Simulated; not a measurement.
# PdO2Ag2, a composed functional: a self-consistent calculation at fixed positions

Program: an electronic-structure code (development build), plane waves with its own PAW datasets. The cell matches entry 1509691 of the Crystallography Open Database, at 0.995 times its volume per atom.

## Input

Lengths are in Å, energies in eV and positions fractional. Keys for the starting density, mixing and convergence are left out.

```yaml
crystal:
  lattice:
    - [0.0, 3.003245, 0.0]
    - [4.547978, 0.0, 0.0]
    - [2.273989, 1.501622, -4.940961]
  atoms:
    - { symbol: Pd, position: [0.0, 0.0, 0.0], spin: 1.0 }
    - { symbol: O, position: [0.3627, 0.8627, 0.2746] }
    - { symbol: O, position: [0.6373, 0.1373, 0.7254] }
    - { symbol: Ag, position: [0.35758, 0.35758, 0.28484] }
    - { symbol: Ag, position: [0.64242, 0.64242, 0.71516] }
kpoints:
  mp_grid: { grid: [4, 3, 2], shift: [0, 0, 0] }
magnetization:
  spin_polarized: true
scf:
  occupations: { method: fermi_dirac, width: 0.024 }
hamiltonian:
  pseudopotentials: { kind: paw }
  xc: { preset: r2scan0, exx: 0.268 }
basis:
  ecutwfc: 500
```

## Result

The hybrid ran on the mesh above. Its free energy and density were then corrected to a 6×4×4 mesh, by adding the change that an r2SCAN run showed between the two meshes.

- Free energy: -23323.7833 eV per cell, -4664.7567 eV per atom (its zero depends on the PAW datasets)
- Valence electrons: 68
- Spin: collinear, with every site's spin moment under 0.01 μB

Electrons near each atom are the smooth valence density's integral over a sphere (radii in Å: Pd 1.40, O 0.95, Ag 1.40). The spheres may overlap, only waves up to 11 Å⁻¹ are summed, and the values aren't ionic charges.

| Atom | Electrons |
|---|---|
| Pd 1 | 17.65 |
| O 2 | 5.68 |
| O 3 | 5.68 |
| Ag 4 | 17.99 |
| Ag 5 | 17.99 |

Long-wave Fourier components of the smooth valence density, as its integral over the cell times exp(-iG·r), in electrons:

| h k l | d, Å | Re | Im |
|---|---|---|---|
| 0 0 1 | 4.941 | 6.40 | 0.00 |
| 0 1 0 | 4.131 | 1.78 | 0.00 |
| 0 1 1 | 4.131 | 1.78 | 0.00 |
| 1 0 0 | 2.873 | -9.78 | 0.00 |
| 1 0 1 | 2.873 | -9.78 | 0.00 |
| 0 1 2 | 2.668 | 24.2 | 0.00 |
| 0 1 -1 | 2.668 | 24.2 | 0.00 |
| 1 -1 0 | 2.506 | 24.0 | 0.00 |
| 1 1 1 | 2.506 | 24.0 | 0.00 |
| 0 0 2 | 2.470 | -17.1 | 0.00 |
| 0 2 1 | 2.274 | 35.6 | 0.00 |
| 1 1 0 | 2.235 | 5.58 | 0.00 |
| 1 1 2 | 2.235 | 5.59 | 0.00 |
| 1 -1 1 | 2.235 | 5.59 | 0.00 |

This state isn't known to be the ground state.
